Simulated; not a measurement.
# ClC, PBE: a self-consistent calculation at fixed positions

Program: an electronic-structure code (development build), plane waves with its own PAW datasets. The system is an isolated atom, molecule or cluster in a periodic box.

## Input

Lengths are in Å, energies in eV and positions fractional. Keys for the starting density, mixing and convergence are left out.

```yaml
crystal:
  lattice:
    - [9.205868, 0.0, 0.0]
    - [0.0, 9.205868, 0.0]
    - [0.0, 0.0, 9.205868]
  atoms:
    - { symbol: Cl, position: [0.5, 0.5, 0.409610176], spin: 2.0 }
    - { symbol: C, position: [0.5, 0.5, 0.590389824] }
kpoints:
  mp_grid: { grid: [1, 1, 1], shift: [0.0, 0.0, 0.0] }
magnetization:
  spin_polarized: true
scf:
  occupations: { method: fermi_dirac }
hamiltonian:
  pseudopotentials: { kind: paw }
  xc: pbe
basis:
  ecutwfc: 420
total_charge: 1
```

## Result

- Free energy: -1319.2712 eV per cell, -659.6356 eV per atom (its zero depends on the PAW datasets)
- Energy extrapolated to zero smearing: -1319.2712 eV per cell
- Valence electrons: 10
- k-points at the start of the run: 1
- Spin: collinear, with every site's spin moment under 0.01 μB

Electrons near each atom are the smooth valence density's integral over a sphere (radii in Å: Cl 1.28, C 1.06). The spheres may overlap, only waves up to 11 Å⁻¹ are summed, and the values aren't ionic charges.

| Atom | Electrons |
|---|---|
| Cl 1 | 6.16 |
| C 2 | 3.19 |

Long-wave Fourier components of the smooth valence density, as its integral over the cell times exp(-iG·r), in electrons:

| h k l | d, Å | Re | Im |
|---|---|---|---|
| 0 0 1 | 9.206 | -7.90 | -1.33 |
| 0 1 0 | 9.206 | -9.35 | 0.00 |
| 1 0 0 | 9.206 | -9.35 | 0.00 |
| 0 1 1 | 6.510 | 7.39 | 1.22 |
| 0 1 -1 | 6.510 | 7.39 | -1.22 |
| 1 0 1 | 6.510 | 7.39 | 1.22 |
| 1 0 -1 | 6.510 | 7.39 | -1.22 |
| 1 1 0 | 6.510 | 8.75 | 0.00 |
| 1 -1 0 | 6.510 | 8.75 | 0.00 |
| 1 1 1 | 5.315 | -6.91 | -1.11 |
| 1 1 -1 | 5.315 | -6.91 | 1.11 |
| 1 -1 1 | 5.315 | -6.91 | -1.11 |
| 1 -1 -1 | 5.315 | -6.91 | 1.11 |
| 0 0 2 | 4.603 | 3.31 | 1.89 |

This state isn't known to be the ground state.
